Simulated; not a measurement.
# Mg2C2O6, PBE: a self-consistent calculation at fixed positions

Program: an electronic-structure code (development build), plane waves with its own PAW datasets. The cell matches entry 9000975 of the Crystallography Open Database, at 1.028 times its volume per atom.

## Input

Lengths are in Å, energies in eV and positions fractional. Keys for the starting density, mixing and convergence are left out.

```yaml
crystal:
  lattice:
    - [4.692722, 0.0, 0.0]
    - [-2.346361, 4.064018, 0.0]
    - [-2.346361, 1.354673, 5.108507]
  atoms:
    - { symbol: Mg, position: [0.0, 0.0, 0.0] }
    - { symbol: Mg, position: [0.5, 0.5, 0.5] }
    - { symbol: C, position: [0.25, 0.75, 0.75] }
    - { symbol: C, position: [0.75, 0.25, 0.25] }
    - { symbol: O, position: [0.5264, 0.75, 0.75] }
    - { symbol: O, position: [0.25, 0.0264, 0.75] }
    - { symbol: O, position: [0.9736, 0.4736, 0.75] }
    - { symbol: O, position: [0.4736, 0.25, 0.25] }
    - { symbol: O, position: [0.75, 0.9736, 0.25] }
    - { symbol: O, position: [0.0264, 0.5264, 0.25] }
kpoints:
  mp_grid: { grid: [5, 5, 4], shift: [0.0, 0.0, 0.5] }
magnetization:
  spin_polarized: false
scf:
  occupations: { method: fermi_dirac }
  lower_state_search: "off"
hamiltonian:
  pseudopotentials: { kind: paw }
  xc: pbe
basis:
  ecutwfc: 420
```

## Result

- Free energy: -7759.6173 eV per cell, -775.9617 eV per atom (its zero depends on the PAW datasets)
- Energy extrapolated to zero smearing: -7759.6173 eV per cell
- Valence electrons: 64
- k-points at the start of the run: 30
- Spin: not polarised

Electrons near each atom are the smooth valence density's integral over a sphere (radii in Å: Mg 1.40, C 1.06, O 0.95). The spheres may overlap, only waves up to 11 Å⁻¹ are summed, and the values aren't ionic charges.

| Atom | Electrons |
|---|---|
| Mg 1 | 9.33 |
| Mg 2 | 9.33 |
| C 3 | 5.83 |
| C 4 | 5.83 |
| O 5 | 5.98 |
| O 6 | 5.98 |
| O 7 | 5.98 |
| O 8 | 5.98 |
| O 9 | 5.98 |
| O 10 | 5.98 |

Long-wave Fourier components of the smooth valence density, as its integral over the cell times exp(-iG·r), in electrons:

| h k l | d, Å | Re | Im |
|---|---|---|---|
| 1 0 -1 | 3.590 | 3.87 | 0.00 |
| 1 -1 0 | 3.590 | 3.87 | 0.00 |
| 0 1 1 | 3.590 | 3.87 | 0.00 |
| 0 1 -1 | 2.788 | 23.0 | 0.00 |
| 1 0 1 | 2.788 | 23.0 | 0.00 |
| 1 -1 -2 | 2.788 | 23.0 | 0.00 |
| 0 0 2 | 2.554 | -14.2 | 0.00 |
| 2 -1 -1 | 2.346 | 6.06 | 0.00 |
| 1 1 0 | 2.346 | 6.06 | 0.00 |
| 1 -2 -1 | 2.346 | 6.06 | 0.00 |
| 1 1 1 | 2.132 | 15.2 | 0.00 |
| 1 1 -1 | 2.132 | -15.2 | 0.00 |
| 1 -2 0 | 2.132 | 15.2 | 0.00 |
| 1 -2 -2 | 2.132 | -15.2 | 0.00 |

This state isn't known to be the ground state.
